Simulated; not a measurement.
# O6Cs, a composed functional: a self-consistent calculation at fixed positions

Program: an electronic-structure code (development build), plane waves with its own PAW datasets. The system is an isolated atom, molecule or cluster in a periodic box.

## Input

Lengths are in Å, energies in eV and positions fractional. Keys for the starting density, mixing and convergence are left out.

```yaml
crystal:
  lattice:
    - [17.691758, 0.0, 0.0]
    - [0.0, 17.691758, 0.0]
    - [0.0, 0.0, 17.691758]
  atoms:
    - { symbol: O, position: [0.337707819, 0.5, 0.574523401] }
    - { symbol: O, position: [0.583759251, 0.351813797, 0.574523401] }
    - { symbol: O, position: [0.416240749, 0.351813797, 0.425476599] }
    - { symbol: O, position: [0.583759251, 0.648186203, 0.574523401] }
    - { symbol: O, position: [0.416240749, 0.648186203, 0.425476599] }
    - { symbol: O, position: [0.662292181, 0.5, 0.425476599] }
    - { symbol: Cs, position: [0.5, 0.5, 0.5] }
kpoints:
  mp_grid: { grid: [1, 1, 1], shift: [0.0, 0.0, 0.0] }
magnetization:
  spin_polarized: false
scf:
  occupations: { method: fermi_dirac, width: 0.0267 }
  lower_state_search: "off"
hamiltonian:
  pseudopotentials: { kind: paw }
  xc:
    exchange: { pbe: { weight: 1.0, kappa: 0.917, mu: 0.143 } }
    correlation: { pbe: { weight: 1.0, beta: 0.0635 } }
total_charge: 1
basis:
  ecutwfc: 420
```

## Result

- Free energy: -8919.8910 eV per cell, -1274.2701 eV per atom (its zero depends on the PAW datasets)
- Energy extrapolated to zero smearing: -8919.6933 eV per cell
- Valence electrons: 44
- k-points at the start of the run: 1
- Spin: not polarised

Electrons near each atom are the smooth valence density's integral over a sphere (radii in Å: O 0.95, Cs 1.40). The spheres may overlap, only waves up to 11 Å⁻¹ are summed, and the values aren't ionic charges.

| Atom | Electrons |
|---|---|
| O 1 | 5.00 |
| O 2 | 4.99 |
| O 3 | 4.99 |
| O 4 | 4.99 |
| O 5 | 4.99 |
| O 6 | 5.00 |
| Cs 7 | 6.64 |

Long-wave Fourier components of the smooth valence density, as its integral over the cell times exp(-iG·r), in electrons:

| h k l | d, Å | Re | Im |
|---|---|---|---|
| 0 0 1 | 17.692 | -39.6 | 0.00 |
| 0 1 0 | 17.692 | -33.9 | 0.00 |
| 1 0 0 | 17.692 | -34.6 | 0.00 |
| 0 1 1 | 12.510 | 30.6 | 0.00 |
| 0 1 -1 | 12.510 | 30.6 | 0.00 |
| 1 0 1 | 12.510 | 30.4 | 0.00 |
| 1 0 -1 | 12.510 | 32.0 | 0.00 |
| 1 1 0 | 12.510 | 25.9 | 0.00 |
| 1 -1 0 | 12.510 | 25.9 | 0.00 |
| 1 1 1 | 10.214 | -24.9 | 0.00 |
| 1 1 -1 | 10.214 | -22.3 | 0.00 |
| 1 -1 1 | 10.214 | -24.9 | 0.00 |
| 1 -1 -1 | 10.214 | -22.3 | 0.00 |
| 0 0 2 | 8.846 | 27.7 | 0.00 |

This state isn't known to be the ground state.
